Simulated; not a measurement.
# Ba2Co2O6, PBE: a self-consistent calculation at fixed positions

Program: an electronic-structure code (development build), plane waves with its own PAW datasets. The cell is a known structure type with other elements put in, at an estimated volume. It was generated, and needn't be a real material.

## Input

Lengths are in Å, energies in eV and positions fractional. Keys for the starting density, mixing and convergence are left out.

```yaml
crystal:
  lattice:
    - [3.90641223, 3.90641223, 0.0]
    - [0.0, 3.90641223, 3.90641223]
    - [3.90641223, 0.0, 3.90641223]
  atoms:
    - { symbol: Ba, position: [0.25, 0.25, 0.25] }
    - { symbol: Ba, position: [0.75, 0.75, 0.75] }
    - { symbol: Co, position: [0.0, 0.0, 0.0] }
    - { symbol: Co, position: [0.5, 0.5, 0.5] }
    - { symbol: O, position: [0.25, 0.75, 0.75] }
    - { symbol: O, position: [0.75, 0.25, 0.25] }
    - { symbol: O, position: [0.25, 0.75, 0.25] }
    - { symbol: O, position: [0.75, 0.25, 0.75] }
    - { symbol: O, position: [0.25, 0.25, 0.75] }
    - { symbol: O, position: [0.75, 0.75, 0.25] }
kpoints:
  mp_grid: { grid: [4, 4, 4], shift: [0.0, 0.0, 0.0] }
magnetization:
  spin_polarized: true
  magnetic_field: -66.07
scf:
  occupations: { method: fermi_dirac }
hamiltonian:
  pseudopotentials: { kind: paw }
  xc: pbe
basis:
  ecutwfc: 420
```

## Result

- Free energy: -25557.5068 eV per cell, -2555.7507 eV per atom (its zero depends on the PAW datasets)
- Energy extrapolated to zero smearing: -25557.4090 eV per cell
- Valence electrons: 90
- k-points at the start of the run: 8
- Spin: collinear
- Total spin moment of the cell: about -5.4 μB

Electrons near each atom are the smooth valence density's integral over a sphere (radii in Å: Ba 1.40, Co 1.39, O 0.95). The spheres may overlap, only waves up to 11 Å⁻¹ are summed, and the values aren't ionic charges. The spin moments are the program's own, from other spheres that don't overlap.

| Atom | Electrons | Spin moment, μB |
|---|---|---|
| Ba 1 | 7.47 | -0.02 |
| Ba 2 | 7.47 | -0.02 |
| Co 3 | 17.33 | -1.88 |
| Co 4 | 17.33 | -1.88 |
| O 5 | 5.62 | -0.20 |
| O 6 | 5.62 | -0.20 |
| O 7 | 5.62 | -0.20 |
| O 8 | 5.62 | -0.20 |
| O 9 | 5.62 | -0.20 |
| O 10 | 5.62 | -0.20 |

Long-wave Fourier components of the smooth valence density, as the integral over the cell of the density times exp(-iG·r), in electrons:

| h k l | d, Å | Re | Im |
|---|---|---|---|
| 0 1 1 | 3.906 | 27.4 | 0.00 |
| 1 0 1 | 3.906 | 27.4 | 0.00 |
| 1 1 0 | 3.906 | 27.4 | 0.00 |
| 0 1 -1 | 2.762 | 21.0 | 0.00 |
| 1 0 -1 | 2.762 | 21.0 | 0.00 |
| 1 1 2 | 2.762 | 21.0 | 0.00 |
| 1 2 1 | 2.762 | 21.0 | 0.00 |
| 1 -1 0 | 2.762 | 21.0 | 0.00 |
| 2 1 1 | 2.762 | 21.0 | 0.00 |
| 0 0 2 | 2.255 | -3.39 | 0.00 |
| 0 2 0 | 2.255 | -3.39 | 0.00 |
| 2 0 0 | 2.255 | -3.39 | 0.00 |
| 2 2 2 | 2.255 | -3.39 | 0.00 |
| 0 2 2 | 1.953 | 37.5 | 0.00 |

This state isn't known to be the ground state.
